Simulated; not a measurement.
# TmS2Tl, PBE with spin-orbit coupling: a self-consistent calculation at fixed positions

Program: an electronic-structure code (development build), plane waves with its own PAW datasets. The cell is a known structure type with other elements put in, then strained and with its atoms displaced. It was generated, and needn't be a real material.

## Input

Lengths are in Å, energies in eV and positions fractional. Keys for the starting density, mixing and convergence are left out.

```yaml
crystal:
  lattice:
    - [1.979914, 3.44922, -0.027857]
    - [-1.971043, 3.444099, -0.008032]
    - [-0.040396, -2.336902, 7.503965]
  atoms:
    - { symbol: Tm, position: [0.99402, 0.00683, 0.973225], spin: 2, spin_axis: [-0.00514, -0.29733, 0.95476] }
    - { symbol: S, position: [0.26858, 0.262025, 0.80498] }
    - { symbol: S, position: [0.766693, 0.706163, 0.172593] }
    - { symbol: Tl, position: [0.49014, 0.510118, 0.505026] }
kpoints:
  mp_grid: { grid: [5, 5, 3], shift: [0.0, 0.5, 0.0] }
magnetization:
  noncollinear: true
  spin_orbit: true
scf:
  occupations: { method: fermi_dirac, width: 0.067 }
hamiltonian:
  pseudopotentials: { kind: paw_fr }
  xc: pbe
basis:
  ecutwfc: 420
```

## Result

- Free energy: -26215.8507 eV per cell, -6553.9627 eV per atom (its zero depends on the PAW datasets)
- Energy extrapolated to zero smearing: -26215.8015 eV per cell
- Valence electrons: 48
- k-points at the start of the run: 75
- Spin: spinor wavefunctions
- Total spin moment of the cell: about (0.1, -1.4, 0.6) μB

Electrons near each atom are the smooth valence density's integral over a sphere (radii in Å: Tm 1.40, S 1.32, Tl 1.40). The spheres may overlap, only waves up to 11 Å⁻¹ are summed, and the values aren't ionic charges. The spin moments are the program's own, under a smooth weight round each atom that overlaps its neighbours', so an atom can show some of a neighbour's spin and they needn't add up to the total.

| Atom | Electrons | Spin moment (x, y, z), μB |
|---|---|---|
| Tm 1 | 20.86 | 0.08, -1.19, 0.49 |
| S 2 | 5.44 | 0.00, -0.03, 0.01 |
| S 3 | 5.32 | 0.00, -0.05, 0.02 |
| Tl 4 | 11.15 | 0.00, 0.00, 0.00 |

Long-wave Fourier components of the smooth valence density, as the integral over the cell of the density times exp(-iG·r), in electrons:

| h k l | d, Å | Re | Im |
|---|---|---|---|
| 0 0 1 | 7.491 | 13.7 | 4.16 |
| 0 0 2 | 3.746 | 20.1 | 4.56 |
| 1 1 -1 | 3.412 | 7.14 | -2.99 |
| 0 1 0 | 3.387 | 7.77 | -0.37 |
| 1 0 0 | 3.385 | 8.86 | 0.15 |
| 1 0 -1 | 3.295 | 18.3 | -0.41 |
| 1 1 0 | 3.285 | 17.9 | -0.04 |
| 0 1 -1 | 3.272 | 17.6 | -3.87 |
| 1 1 -2 | 2.952 | 25.5 | -5.40 |
| 0 1 1 | 2.928 | 26.2 | 2.01 |
| 1 0 1 | 2.911 | 26.4 | 3.16 |
| 1 0 -2 | 2.746 | 4.77 | -4.30 |
| 1 1 1 | 2.721 | 5.89 | 2.43 |
| 0 1 -2 | 2.719 | 4.82 | -5.37 |

This state isn't known to be the ground state. An open f shell has many self-consistent states, and a run often ends in a higher one.
